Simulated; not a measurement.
# F3Ca3B, a composed functional: a self-consistent calculation at fixed positions

Program: an electronic-structure code (development build), plane waves with its own PAW datasets. The cell is a known structure type with other elements put in, then strained and with its atoms displaced. It was generated, and needn't be a real material.

## Input

Lengths are in Å, energies in eV and positions fractional. Keys for the starting density, mixing and convergence are left out.

```yaml
crystal:
  lattice:
    - [3.632101, 0.028559, 0.024612]
    - [0.028559, 3.627506, 0.015251]
    - [0.056954, 0.035291, 8.383215]
  atoms:
    - { symbol: F, position: [0.983663, 0.019843, 0.336992] }
    - { symbol: F, position: [0.011597, 0.993161, 0.663767] }
    - { symbol: Ca, position: [0.501407, 0.493269, 0.274421] }
    - { symbol: Ca, position: [0.509662, 0.498364, 0.724653] }
    - { symbol: F, position: [0.503518, 0.502713, 0.006937] }
    - { symbol: Ca, position: [0.997307, 0.994328, 0.007963] }
    - { symbol: B, position: [0.994383, 0.001409, 0.491978] }
kpoints:
  mp_grid: { grid: [5, 5, 2], shift: [0.0, 0.5, 0.5] }
magnetization:
  spin_polarized: false
scf:
  occupations: { method: fermi_dirac }
  lower_state_search: "off"
hamiltonian:
  pseudopotentials: { kind: paw }
  xc: { exchange: r2scan, correlation: pbesol }
basis:
  ecutwfc: 500
```

## Result

- Free energy: -8064.6796 eV per cell, -1152.0971 eV per atom (its zero depends on the PAW datasets)
- Energy extrapolated to zero smearing: -8064.5752 eV per cell
- Valence electrons: 54
- k-points at the start of the run: 25
- Spin: not polarised

Electrons near each atom are the smooth valence density's integral over a sphere (radii in Å: F 0.96, Ca 1.40, B 1.15). The spheres may overlap, only waves up to 11 Å⁻¹ are summed, and the values aren't ionic charges.

| Atom | Electrons |
|---|---|
| F 1 | 6.94 |
| F 2 | 6.85 |
| Ca 3 | 8.57 |
| Ca 4 | 8.48 |
| F 5 | 6.77 |
| Ca 6 | 8.60 |
| B 7 | 4.46 |

Long-wave Fourier components of the smooth valence density, as its integral over the cell times exp(-iG·r), in electrons:

| h k l | d, Å | Re | Im |
|---|---|---|---|
| 0 0 1 | 8.382 | 3.26 | -0.87 |
| 0 0 2 | 4.191 | -3.73 | -1.13 |
| 1 0 0 | 3.631 | 0.80 | 0.92 |
| 0 1 0 | 3.627 | 0.72 | -0.48 |
| 1 0 1 | 3.349 | -4.34 | -0.01 |
| 0 1 1 | 3.339 | -5.87 | 0.56 |
| 0 1 -1 | 3.319 | -3.94 | 0.63 |
| 1 0 -1 | 3.316 | -5.42 | 0.02 |
| 0 0 3 | 2.794 | 24.0 | -1.66 |
| 1 0 2 | 2.763 | 5.44 | -0.06 |
| 0 1 2 | 2.754 | 6.96 | 0.81 |
| 0 1 -2 | 2.732 | 5.15 | 0.67 |
| 1 0 -2 | 2.727 | 6.67 | -0.25 |
| 1 1 0 | 2.587 | 30.4 | -0.25 |

This state isn't known to be the ground state.
